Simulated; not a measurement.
# HoRu2Sb2, r2SCAN: a self-consistent calculation at fixed positions

Program: an electronic-structure code (development build), plane waves with its own PAW datasets. The cell is a known structure type with other elements put in, at an estimated volume. It was generated, and needn't be a real material.

## Input

Lengths are in Å, energies in eV and positions fractional. Keys for the starting density, mixing and convergence are left out.

```yaml
crystal:
  lattice:
    - [0.0, 4.411903, 0.0]
    - [4.411903, 0.0, 0.0]
    - [2.205952, 2.205952, -5.422233]
  atoms:
    - { symbol: Ho, position: [0.0, 0.0, 0.0] }
    - { symbol: Ru, position: [0.75, 0.25, 0.5] }
    - { symbol: Ru, position: [0.25, 0.75, 0.5] }
    - { symbol: Sb, position: [0.375, 0.375, 0.25] }
    - { symbol: Sb, position: [0.625, 0.625, 0.75] }
kpoints:
  mp_grid: { grid: [5, 5, 4], shift: [0.5, 0.5, 0.5] }
magnetization:
  spin_polarized: false
scf:
  occupations: { method: fermi_dirac }
  lower_state_search: standard
hamiltonian:
  pseudopotentials: { kind: paw }
  xc: r2scan
basis:
  ecutwfc: 500
```

## Result

- Free energy: -36109.9877 eV per cell, -7221.9975 eV per atom (its zero depends on the PAW datasets)
- Energy extrapolated to zero smearing: -36109.7776 eV per cell
- Valence electrons: 83
- k-points at the start of the run: 50 (the crystal's symmetry wasn't imposed)
- Spin: not polarised

Electrons near each atom are the smooth valence density's integral over a sphere (radii in Å: Ho 1.40, Ru 1.40, Sb 1.40). The spheres may overlap, only waves up to 11 Å⁻¹ are summed, and the values aren't ionic charges.

| Atom | Electrons |
|---|---|
| Ho 1 | 18.80 |
| Ru 2 | 15.26 |
| Ru 3 | 15.26 |
| Sb 4 | 13.46 |
| Sb 5 | 13.46 |

Long-wave Fourier components of the smooth valence density, as its integral over the cell times exp(-iG·r), in electrons:

| h k l | d, Å | Re | Im |
|---|---|---|---|
| 0 0 1 | 5.422 | -9.49 | 0.00 |
| 0 1 1 | 4.087 | 0.59 | 0.00 |
| 1 0 1 | 4.087 | 0.59 | 0.00 |
| 0 1 0 | 4.087 | 0.59 | 0.00 |
| 1 0 0 | 4.087 | 0.59 | 0.00 |
| 1 -1 0 | 3.120 | 12.1 | 0.00 |
| 1 1 1 | 3.120 | 12.1 | 0.00 |
| 0 1 2 | 2.796 | 24.7 | 0.00 |
| 1 0 2 | 2.796 | 24.7 | 0.00 |
| 0 1 -1 | 2.796 | 24.7 | 0.00 |
| 1 0 -1 | 2.796 | 24.7 | 0.00 |
| 0 0 2 | 2.711 | 13.6 | 0.00 |
| 1 1 2 | 2.704 | 30.0 | 0.00 |
| 1 -1 1 | 2.704 | 30.0 | 0.00 |

This state isn't known to be the ground state.
